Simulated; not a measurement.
# Nd3Eu3Mg3, PBE: a self-consistent calculation at fixed positions

Program: an electronic-structure code (development build), plane waves with its own PAW datasets. The cell is a known structure type with other elements put in, at an estimated volume. It was generated, and needn't be a real material.

## Input

Lengths are in Å, energies in eV and positions fractional. Keys for the starting density, mixing and convergence are left out.

```yaml
crystal:
  lattice:
    - [4.020256, 6.963285, 0.0]
    - [-4.020256, 6.963285, 0.0]
    - [0.0, 0.0, 4.429362]
  atoms:
    - { symbol: Nd, position: [0.4124, 0.5876, 0.0] }
    - { symbol: Nd, position: [0.5876, 0.0, 0.0] }
    - { symbol: Nd, position: [0.0, 0.4124, 0.0] }
    - { symbol: Eu, position: [0.0, 0.0, 0.0] }
    - { symbol: Mg, position: [0.7571, 0.2429, 0.5] }
    - { symbol: Mg, position: [0.2429, 0.0, 0.5] }
    - { symbol: Mg, position: [0.0, 0.7571, 0.5] }
    - { symbol: Eu, position: [0.3333, 0.3334, 0.5] }
    - { symbol: Eu, position: [0.6667, 0.6666, 0.5] }
kpoints:
  mp_grid: { grid: [3, 3, 4], shift: [0.0, 0.0, 0.5] }
magnetization:
  spin_polarized: false
scf:
  occupations: { method: fermi_dirac }
  lower_state_search: "off"
hamiltonian:
  pseudopotentials: { kind: paw }
  xc: pbe
basis:
  ecutwfc: 420
```

## Result

- Free energy: -54037.6910 eV per cell, -6004.1879 eV per atom (its zero depends on the PAW datasets)
- Energy extrapolated to zero smearing: -54035.7431 eV per cell
- Valence electrons: 123
- k-points at the start of the run: 8
- Spin: not polarised

Electrons near each atom are the smooth valence density's integral over a sphere (radii in Å: Nd 1.40, Eu 1.40, Mg 1.40). The spheres may overlap, only waves up to 11 Å⁻¹ are summed, and the values aren't ionic charges.

| Atom | Electrons |
|---|---|
| Nd 1 | 11.59 |
| Nd 2 | 11.59 |
| Nd 3 | 11.59 |
| Eu 4 | 14.96 |
| Mg 5 | 9.03 |
| Mg 6 | 9.03 |
| Mg 7 | 9.03 |
| Eu 8 | 14.94 |
| Eu 9 | 14.94 |

Long-wave Fourier components of the smooth valence density, as its integral over the cell times exp(-iG·r), in electrons:

| h k l | d, Å | Re | Im |
|---|---|---|---|
| 0 1 0 | 6.963 | 1.62 | 0.00 |
| 1 0 0 | 6.963 | 1.63 | 0.00 |
| 1 1 0 | 6.963 | 1.63 | 0.00 |
| 0 0 1 | 4.429 | -8.96 | 0.00 |
| 1 2 0 | 4.020 | 17.5 | 1.72 |
| 1 -1 0 | 4.020 | 17.5 | 1.72 |
| 2 1 0 | 4.020 | 17.5 | -1.72 |
| 0 1 1 | 3.737 | 8.41 | 0.00 |
| 0 1 -1 | 3.737 | 8.41 | 0.00 |
| 1 0 1 | 3.737 | 8.40 | 0.00 |
| 1 0 -1 | 3.737 | 8.40 | 0.00 |
| 1 1 1 | 3.737 | 8.40 | 0.00 |
| 1 1 -1 | 3.737 | 8.40 | 0.00 |
| 0 2 0 | 3.482 | 7.23 | 0.00 |

This state isn't known to be the ground state.
